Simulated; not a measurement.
# Ru4Tb2, PBE: a self-consistent calculation at fixed positions

Program: an electronic-structure code (development build), plane waves with its own PAW datasets. The cell is a known structure type with other elements put in, then strained and with its atoms displaced. It was generated, and needn't be a real material.

## Input

Lengths are in Å, energies in eV and positions fractional. Keys for the starting density, mixing and convergence are left out.

```yaml
crystal:
  lattice:
    - [0.103696, 3.879924, 3.766577]
    - [3.952883, 0.040287, 3.829985]
    - [3.743054, 3.733503, 0.250117]
  atoms:
    - { symbol: Ru, position: [0.629649, 0.630168, 0.6293], spin: 2.0 }
    - { symbol: Ru, position: [0.124252, 0.612545, 0.646237], spin: 2.0 }
    - { symbol: Ru, position: [0.624257, 0.635788, 0.149075], spin: 2.0 }
    - { symbol: Ru, position: [0.612215, 0.142031, 0.629659], spin: 2.0 }
    - { symbol: Tb, position: [0.995775, 0.994749, 0.993019], spin: 6.0 }
    - { symbol: Tb, position: [0.228656, 0.275547, 0.253082], spin: 6.0 }
kpoints:
  mp_grid: { grid: [4, 4, 5], shift: [0.0, 0.5, 0.5] }
magnetization:
  spin_polarized: true
scf:
  occupations: { method: gaussian, width: 0.1698 }
hamiltonian:
  pseudopotentials: { kind: paw }
  xc: pbe
basis:
  ecutwfc: 420
```

## Result

- Free energy: -43403.3584 eV per cell, -7233.8931 eV per atom (its zero depends on the PAW datasets)
- Energy extrapolated to zero smearing: -43403.2394 eV per cell
- Valence electrons: 102
- k-points at the start of the run: 40
- Spin: collinear
- Total spin moment of the cell: about 12.2 μB

Electrons near each atom are the smooth valence density's integral over a sphere (radii in Å: Ru 1.40, Tb 1.40). The spheres may overlap, only waves up to 11 Å⁻¹ are summed, and the values aren't ionic charges. The spin moments are the program's own, from other spheres that don't overlap.

| Atom | Electrons | Spin moment, μB |
|---|---|---|
| Ru 1 | 15.29 | 0.03 |
| Ru 2 | 15.33 | 0.01 |
| Ru 3 | 15.38 | -0.04 |
| Ru 4 | 15.29 | 0.03 |
| Tb 5 | 16.90 | 5.98 |
| Tb 6 | 16.92 | 5.98 |

Long-wave Fourier components of the smooth valence density, as its integral over the cell times exp(-iG·r), in electrons:

| h k l | d, Å | Re | Im |
|---|---|---|---|
| 1 1 1 | 4.483 | -4.37 | 0.68 |
| 0 1 0 | 4.414 | -6.19 | 2.99 |
| 1 0 0 | 4.315 | -1.52 | 3.09 |
| 0 0 1 | 4.095 | -2.95 | 3.96 |
| 0 1 1 | 3.785 | 2.93 | 3.07 |
| 1 0 1 | 3.782 | 3.17 | -0.84 |
| 1 1 0 | 3.660 | -2.07 | 1.16 |
| 1 2 1 | 2.750 | 20.8 | -0.42 |
| 1 -1 0 | 2.718 | 20.8 | 2.67 |
| 2 1 1 | 2.701 | 20.6 | 2.14 |
| 1 1 2 | 2.634 | 20.8 | 2.61 |
| 0 1 -1 | 2.564 | 19.7 | 0.10 |
| 1 0 -1 | 2.526 | 19.6 | -0.18 |
| 0 2 1 | 2.340 | 22.7 | 19.9 |

This state isn't known to be the ground state. An open f shell has many self-consistent states, and a run often ends in a higher one.
